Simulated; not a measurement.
# F3Mo, PBEsol with spin-orbit coupling: a self-consistent calculation at fixed positions

Program: an electronic-structure code (development build), plane waves with its own PAW datasets. The cell is strained, with displaced atoms. It was generated, and needn't be a real material.

## Input

Lengths are in Å, energies in eV and positions fractional. Keys for the starting density, mixing and convergence are left out.

```yaml
crystal:
  lattice:
    - [4.015688, -0.073744, -0.024814]
    - [-0.073744, 3.991004, -0.026053]
    - [-0.024814, -0.026053, 3.814102]
  atoms:
    - { symbol: F, position: [0.540402, 0.961861, 0.970188] }
    - { symbol: F, position: [0.950136, 0.488028, 0.954084] }
    - { symbol: F, position: [0.98668, 0.04107, 0.503356] }
    - { symbol: Mo, position: [0.008055, 0.995159, 0.953268], spin: 2, spin_axis: [-0.00651, -0.00683, 0.99996] }
kpoints:
  mp_grid: { grid: [5, 5, 5], shift: [0.5, 0.5, 0.5] }
magnetization:
  noncollinear: true
  spin_orbit: true
scf:
  occupations: { method: fermi_dirac }
hamiltonian:
  pseudopotentials: { kind: paw_fr }
  xc: pbesol
basis:
  ecutwfc: 420
```

## Result

- Free energy: -7298.6762 eV per cell, -1824.6691 eV per atom (its zero depends on the PAW datasets)
- Energy extrapolated to zero smearing: -7298.6570 eV per cell
- Valence electrons: 35
- k-points at the start of the run: 125
- Spin: spinor wavefunctions
- Total spin moment of the cell: about (0.4, 1.2, 2.5) μB

Electrons near each atom are the smooth valence density's integral over a sphere (radii in Å: F 0.96, Mo 1.40). The spheres may overlap, only waves up to 11 Å⁻¹ are summed, and the values aren't ionic charges. The spin moments are the program's own, under a smooth weight round each atom that overlaps its neighbours', so an atom can show some of a neighbour's spin and they needn't add up to the total.

| Atom | Electrons | Spin moment (x, y, z), μB |
|---|---|---|
| F 1 | 6.79 | 0.05, 0.15, 0.32 |
| F 2 | 6.77 | 0.05, 0.15, 0.30 |
| F 3 | 6.90 | 0.07, 0.21, 0.43 |
| Mo 4 | 13.63 | 0.27, 0.81, 1.66 |

Long-wave Fourier components of the smooth valence density, as the integral over the cell of the density times exp(-iG·r), in electrons:

| h k l | d, Å | Re | Im |
|---|---|---|---|
| 1 0 0 | 4.013 | 15.6 | 3.47 |
| 0 1 0 | 3.989 | 15.3 | -0.28 |
| 0 0 1 | 3.814 | 14.6 | 5.65 |
| 1 -1 0 | 2.883 | 2.48 | 2.46 |
| 1 0 -1 | 2.783 | 2.00 | -0.60 |
| 1 1 0 | 2.778 | 2.17 | -2.97 |
| 0 1 -1 | 2.776 | 1.89 | 0.76 |
| 1 0 1 | 2.747 | 0.72 | 4.66 |
| 0 1 1 | 2.738 | 1.50 | 3.96 |
| 1 -1 1 | 2.300 | -7.08 | -1.13 |
| 1 -1 -1 | 2.299 | -7.09 | -0.59 |
| 1 1 -1 | 2.266 | -8.06 | -0.58 |
| 1 1 1 | 2.226 | -6.99 | -1.19 |
| 2 0 0 | 2.007 | 15.2 | 0.55 |

This state isn't known to be the ground state.
